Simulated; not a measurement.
# P4Cd4Zr4, PBE: a self-consistent calculation at fixed positions

Program: an electronic-structure code (development build), plane waves with its own PAW datasets. The cell is a known structure type with other elements put in, at an estimated volume. It was generated, and needn't be a real material.

## Input

Lengths are in Å, energies in eV and positions fractional. Keys for the starting density, mixing and convergence are left out.

```yaml
crystal:
  lattice:
    - [7.338449, 0.0, 0.0]
    - [0.0, 3.805153, 0.0]
    - [0.0, 0.0, 8.884659]
  atoms:
    - { symbol: P, position: [0.2622, 0.25, 0.6426] }
    - { symbol: P, position: [0.2378, 0.75, 0.1426] }
    - { symbol: P, position: [0.7622, 0.25, 0.8574] }
    - { symbol: P, position: [0.7378, 0.75, 0.3574] }
    - { symbol: Cd, position: [0.13994, 0.25, 0.93965] }
    - { symbol: Cd, position: [0.36006, 0.75, 0.43965] }
    - { symbol: Cd, position: [0.63994, 0.25, 0.56035] }
    - { symbol: Cd, position: [0.86006, 0.75, 0.06035] }
    - { symbol: Zr, position: [0.0332, 0.25, 0.33141] }
    - { symbol: Zr, position: [0.4668, 0.75, 0.83141] }
    - { symbol: Zr, position: [0.5332, 0.25, 0.16859] }
    - { symbol: Zr, position: [0.9668, 0.75, 0.66859] }
kpoints:
  mp_grid: { grid: [3, 5, 2], shift: [0.0, 0.5, 0.5] }
magnetization:
  spin_polarized: false
scf:
  occupations: { method: fermi_dirac }
  lower_state_search: "off"
hamiltonian:
  pseudopotentials: { kind: paw }
  xc: pbe
basis:
  ecutwfc: 420
```

## Result

- Free energy: -52779.9371 eV per cell, -4398.3281 eV per atom (its zero depends on the PAW datasets)
- Energy extrapolated to zero smearing: -52779.8136 eV per cell
- Valence electrons: 148
- k-points at the start of the run: 6
- Spin: not polarised

Electrons near each atom are the smooth valence density's integral over a sphere (radii in Å: P 1.39, Cd 1.40, Zr 1.40). The spheres may overlap, only waves up to 11 Å⁻¹ are summed, and the values aren't ionic charges.

| Atom | Electrons |
|---|---|
| P 1 | 4.47 |
| P 2 | 4.47 |
| P 3 | 4.47 |
| P 4 | 4.47 |
| Cd 5 | 18.83 |
| Cd 6 | 18.83 |
| Cd 7 | 18.83 |
| Cd 8 | 18.83 |
| Zr 9 | 9.83 |
| Zr 10 | 9.83 |
| Zr 11 | 9.83 |
| Zr 12 | 9.83 |

Long-wave Fourier components of the smooth valence density, as its integral over the cell times exp(-iG·r), in electrons:

| h k l | d, Å | Re | Im |
|---|---|---|---|
| 1 0 1 | 5.658 | 24.2 | 0.00 |
| 1 0 -1 | 5.658 | 24.2 | 0.00 |
| 0 0 2 | 4.442 | 27.4 | 0.00 |
| 1 0 2 | 3.800 | 27.5 | 0.00 |
| 1 0 -2 | 3.800 | -27.5 | 0.00 |
| 2 0 0 | 3.669 | 5.01 | 0.00 |
| 0 1 1 | 3.498 | 5.27 | 0.00 |
| 0 1 -1 | 3.498 | -5.27 | 0.00 |
| 2 0 1 | 3.391 | 10.7 | 0.00 |
| 2 0 -1 | 3.391 | -10.7 | 0.00 |
| 1 1 1 | 3.158 | -32.4 | 0.00 |
| 1 1 -1 | 3.158 | -32.4 | 0.00 |
| 1 -1 1 | 3.158 | 32.4 | 0.00 |
| 1 -1 -1 | 3.158 | 32.4 | 0.00 |

This state isn't known to be the ground state.
